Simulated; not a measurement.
# Sb4Th2, HSE06: a self-consistent calculation at fixed positions

Program: an electronic-structure code (development build), plane waves with its own PAW datasets. The cell is strained, with displaced atoms. It was generated, and needn't be a real material.

## Input

Lengths are in Å, energies in eV and positions fractional. Keys for the starting density, mixing and convergence are left out.

```yaml
crystal:
  lattice:
    - [4.375848, -0.005183, -0.001228]
    - [-0.005183, 4.378842, -0.004113]
    - [-0.002588, -0.008666, 9.219648]
  atoms:
    - { symbol: Sb, position: [0.005288, 0.02919, 0.956886] }
    - { symbol: Sb, position: [0.473316, 0.581383, 0.995819] }
    - { symbol: Th, position: [0.877121, 0.43072, 0.260789] }
    - { symbol: Th, position: [0.481481, 0.98473, 0.718112] }
    - { symbol: Sb, position: [0.010493, 0.511651, 0.616968] }
    - { symbol: Sb, position: [0.438626, 0.995592, 0.390884] }
kpoints:
  mp_grid: { grid: [3, 3, 1], shift: [0, 0, 0] }
magnetization:
  spin_polarized: false
scf:
  occupations: { method: fermi_dirac }
hamiltonian:
  pseudopotentials: { kind: paw }
  xc: hse06
basis:
  ecutwfc: 420
```

## Result

The hybrid ran on the mesh above. Its free energy and density were then corrected to a 4×4×2 mesh, by adding the change that a PBE run showed between the two meshes.

- Free energy: -52430.9758 eV per cell, -8738.4960 eV per atom (its zero depends on the PAW datasets)
- Valence electrons: 84
- k-points at the start of the run: 5
- Spin: not polarised

Electrons near each atom are the smooth valence density's integral over a sphere (radii in Å: Sb 1.40, Th 1.40). The spheres may overlap, only waves up to 11 Å⁻¹ are summed, and the values aren't ionic charges.

| Atom | Electrons |
|---|---|
| Sb 1 | 13.20 |
| Sb 2 | 13.19 |
| Th 3 | 8.42 |
| Th 4 | 8.55 |
| Sb 5 | 13.23 |
| Sb 6 | 13.27 |

Long-wave Fourier components of the smooth valence density, as its integral over the cell times exp(-iG·r), in electrons:

| h k l | d, Å | Re | Im |
|---|---|---|---|
| 0 0 1 | 9.220 | 3.38 | 4.49 |
| 0 0 2 | 4.610 | 11.6 | 4.65 |
| 0 1 0 | 4.379 | 1.95 | 2.47 |
| 1 0 0 | 4.376 | -0.96 | -3.48 |
| 0 1 -1 | 3.958 | 2.66 | 3.09 |
| 1 0 -1 | 3.954 | -2.45 | -4.93 |
| 0 1 1 | 3.953 | -3.40 | 2.12 |
| 1 0 1 | 3.952 | 3.21 | 7.74 |
| 0 1 -2 | 3.178 | -0.94 | -16.1 |
| 1 0 -2 | 3.175 | -3.52 | 6.53 |
| 1 0 2 | 3.173 | 1.41 | -16.4 |
| 0 1 2 | 3.172 | 1.94 | 25.1 |
| 1 -1 0 | 3.099 | -9.24 | 2.44 |
| 1 1 0 | 3.092 | -5.11 | -12.0 |

This state isn't known to be the ground state.
